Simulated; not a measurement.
# La3Ni2N3B2, PBE: a self-consistent calculation at fixed positions

Program: an electronic-structure code (development build), plane waves with its own PAW datasets. The cell is strained, with displaced atoms. It was generated, and needn't be a real material.

## Input

Lengths are in Å, energies in eV and positions fractional. Keys for the starting density, mixing and convergence are left out.

```yaml
crystal:
  lattice:
    - [0.02588, 3.801744, 0.003572]
    - [3.747884, 0.02588, 0.048583]
    - [1.752952, 1.903965, -10.161046]
  atoms:
    - { symbol: La, position: [0.403988, 0.415227, 0.258647] }
    - { symbol: La, position: [0.609317, 0.603638, 0.737764] }
    - { symbol: Ni, position: [0.250974, 0.706817, 0.499771] }
    - { symbol: Ni, position: [0.742531, 0.206711, 0.520153] }
    - { symbol: "N", position: [0.116761, 0.159526, 0.755377] }
    - { symbol: "N", position: [0.873487, 0.86104, 0.250598] }
    - { symbol: La, position: [0.932837, 0.036993, 0.001278] }
    - { symbol: "N", position: [0.515068, 0.477884, 0.002667] }
    - { symbol: B, position: [0.179657, 0.214128, 0.608669] }
    - { symbol: B, position: [0.763605, 0.824492, 0.390637] }
kpoints:
  mp_grid: { grid: [5, 5, 2], shift: [0.5, 0.5, 0.5] }
magnetization:
  spin_polarized: false
scf:
  occupations: { method: fermi_dirac }
  lower_state_search: "off"
hamiltonian:
  pseudopotentials: { kind: paw }
  xc: pbe
basis:
  ecutwfc: 420
```

## Result

- Free energy: -31902.7885 eV per cell, -3190.2789 eV per atom (its zero depends on the PAW datasets)
- Energy extrapolated to zero smearing: -31902.7226 eV per cell
- Valence electrons: 90
- k-points at the start of the run: 25
- Spin: not polarised

Electrons near each atom are the smooth valence density's integral over a sphere (radii in Å: La 1.40, Ni 1.38, N 1.02, B 1.15). The spheres may overlap, only waves up to 11 Å⁻¹ are summed, and the values aren't ionic charges.

| Atom | Electrons |
|---|---|
| La 1 | 8.32 |
| La 2 | 8.35 |
| Ni 3 | 17.99 |
| Ni 4 | 17.99 |
| N 5 | 4.99 |
| N 6 | 5.05 |
| La 7 | 8.36 |
| N 8 | 4.76 |
| B 9 | 3.40 |
| B 10 | 3.40 |

Long-wave Fourier components of the smooth valence density, as its integral over the cell times exp(-iG·r), in electrons:

| h k l | d, Å | Re | Im |
|---|---|---|---|
| 0 0 1 | 10.184 | -25.6 | 2.01 |
| 0 0 2 | 5.092 | 21.2 | -4.29 |
| 1 0 0 | 3.738 | -2.01 | 3.39 |
| 1 0 1 | 3.736 | 0.91 | 3.29 |
| 0 1 0 | 3.702 | -1.89 | -1.77 |
| 0 1 1 | 3.668 | 5.33 | -1.83 |
| 0 0 3 | 3.395 | -16.0 | 5.06 |
| 1 0 -1 | 3.319 | 1.80 | 1.46 |
| 0 1 -1 | 3.317 | -3.66 | -2.03 |
| 1 0 2 | 3.315 | 3.82 | 1.40 |
| 0 1 2 | 3.245 | -1.27 | -1.62 |
| 0 1 -2 | 2.794 | 6.91 | -0.70 |
| 1 0 -2 | 2.782 | -1.65 | 0.91 |
| 1 0 3 | 2.777 | -3.76 | 3.15 |

This state isn't known to be the ground state.
